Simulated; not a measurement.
# P4La2, r2SCAN: a self-consistent calculation at fixed positions

Program: an electronic-structure code (development build), plane waves with its own PAW datasets. The cell is a known structure type with other elements put in, at an estimated volume. It was generated, and needn't be a real material.

## Input

Lengths are in Å, energies in eV and positions fractional. Keys for the starting density, mixing and convergence are left out.

```yaml
crystal:
  lattice:
    - [3.987211, 0.0, 0.0]
    - [0.0, 3.987211, 0.0]
    - [0.0, 0.0, 8.18417]
  atoms:
    - { symbol: P, position: [0.5, 0.0, 0.641] }
    - { symbol: P, position: [0.0, 0.5, 0.359] }
    - { symbol: La, position: [0.5, 0.0, 0.2827] }
    - { symbol: La, position: [0.0, 0.5, 0.7173] }
    - { symbol: P, position: [0.0, 0.0, 0.0] }
    - { symbol: P, position: [0.5, 0.5, 0.0] }
kpoints:
  mp_grid: { grid: [5, 5, 3], shift: [0.0, 0.0, 0.5] }
magnetization:
  spin_polarized: false
scf:
  occupations: { method: fermi_dirac }
  lower_state_search: "off"
hamiltonian:
  pseudopotentials: { kind: paw }
  xc: r2scan
basis:
  ecutwfc: 500
```

## Result

- Free energy: -15570.6204 eV per cell, -2595.1034 eV per atom (its zero depends on the PAW datasets)
- Energy extrapolated to zero smearing: -15570.5425 eV per cell
- Valence electrons: 42
- k-points at the start of the run: 12
- Spin: not polarised

Electrons near each atom are the smooth valence density's integral over a sphere (radii in Å: P 1.39, La 1.40). The spheres may overlap, only waves up to 11 Å⁻¹ are summed, and the values aren't ionic charges.

| Atom | Electrons |
|---|---|
| P 1 | 4.47 |
| P 2 | 4.47 |
| La 3 | 8.33 |
| La 4 | 8.33 |
| P 5 | 4.26 |
| P 6 | 4.26 |

Long-wave Fourier components of the smooth valence density, as the integral over the cell of the density times exp(-iG·r), in electrons:

| h k l | d, Å | Re | Im |
|---|---|---|---|
| 0 0 1 | 8.184 | -0.70 | 0.00 |
| 0 0 2 | 4.092 | -6.76 | 0.00 |
| 0 1 1 | 3.584 | 0.00 | -6.36 |
| 0 1 -1 | 3.584 | 0.00 | 6.36 |
| 1 0 1 | 3.584 | 0.00 | 6.36 |
| 1 0 -1 | 3.584 | 0.00 | -6.36 |
| 0 1 2 | 2.856 | 0.00 | -0.23 |
| 0 1 -2 | 2.856 | 0.00 | 0.23 |
| 1 0 2 | 2.856 | 0.00 | 0.23 |
| 1 0 -2 | 2.856 | 0.00 | -0.23 |
| 1 1 0 | 2.819 | -7.12 | 0.00 |
| 1 -1 0 | 2.819 | -7.12 | 0.00 |
| 0 0 3 | 2.728 | 8.86 | 0.00 |
| 1 1 1 | 2.666 | 5.53 | 0.00 |

This state isn't known to be the ground state.
